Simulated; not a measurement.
# KBr, PBE: a self-consistent calculation at fixed positions

Program: an electronic-structure code (development build), plane waves with its own PAW datasets. The cell matches entry 9009734 of the Crystallography Open Database, at 1.001 times its volume per atom.

## Input

Lengths are in Å, energies in eV and positions fractional. Keys for the starting density, mixing and convergence are left out.

```yaml
crystal:
  lattice:
    - [0.0, 3.293697, 3.293697]
    - [3.293697, 0.0, 3.293697]
    - [3.293697, 3.293697, 0.0]
  atoms:
    - { symbol: K, position: [0.0, 0.0, 0.0] }
    - { symbol: Br, position: [0.5, 0.5, 0.5] }
kpoints:
  mp_grid: { grid: [5, 5, 5], shift: [0.0, 0.0, 0.0] }
magnetization:
  spin_polarized: false
scf:
  occupations: { method: fermi_dirac }
  lower_state_search: "off"
hamiltonian:
  pseudopotentials: { kind: paw }
  xc: pbe
basis:
  ecutwfc: 420
```

## Result

- Free energy: -4324.4946 eV per cell, -2162.2473 eV per atom (its zero depends on the PAW datasets)
- Energy extrapolated to zero smearing: -4324.4946 eV per cell
- Valence electrons: 16
- k-points at the start of the run: 10
- Spin: not polarised

Electrons near each atom are the smooth valence density's integral over a sphere (radii in Å: K 1.40, Br 1.40). The spheres may overlap, only waves up to 11 Å⁻¹ are summed, and the values aren't ionic charges.

| Atom | Electrons |
|---|---|
| K 1 | 7.83 |
| Br 2 | 6.11 |

Long-wave Fourier components of the smooth valence density, as its integral over the cell times exp(-iG·r), in electrons:

| h k l | d, Å | Re | Im |
|---|---|---|---|
| 0 0 1 | 3.803 | 1.89 | 0.00 |
| 0 1 0 | 3.803 | 1.89 | 0.00 |
| 1 0 0 | 3.803 | 1.89 | 0.00 |
| 1 1 1 | 3.803 | 1.89 | 0.00 |
| 0 1 1 | 3.294 | 8.89 | 0.00 |
| 1 0 1 | 3.294 | 8.89 | 0.00 |
| 1 1 0 | 3.294 | 8.89 | 0.00 |
| 0 1 -1 | 2.329 | 5.26 | 0.00 |
| 1 0 -1 | 2.329 | 5.26 | 0.00 |
| 1 1 2 | 2.329 | 5.26 | 0.00 |
| 1 2 1 | 2.329 | 5.26 | 0.00 |
| 1 -1 0 | 2.329 | 5.26 | 0.00 |
| 2 1 1 | 2.329 | 5.26 | 0.00 |
| 0 1 2 | 1.986 | 2.22 | 0.00 |

This state isn't known to be the ground state.
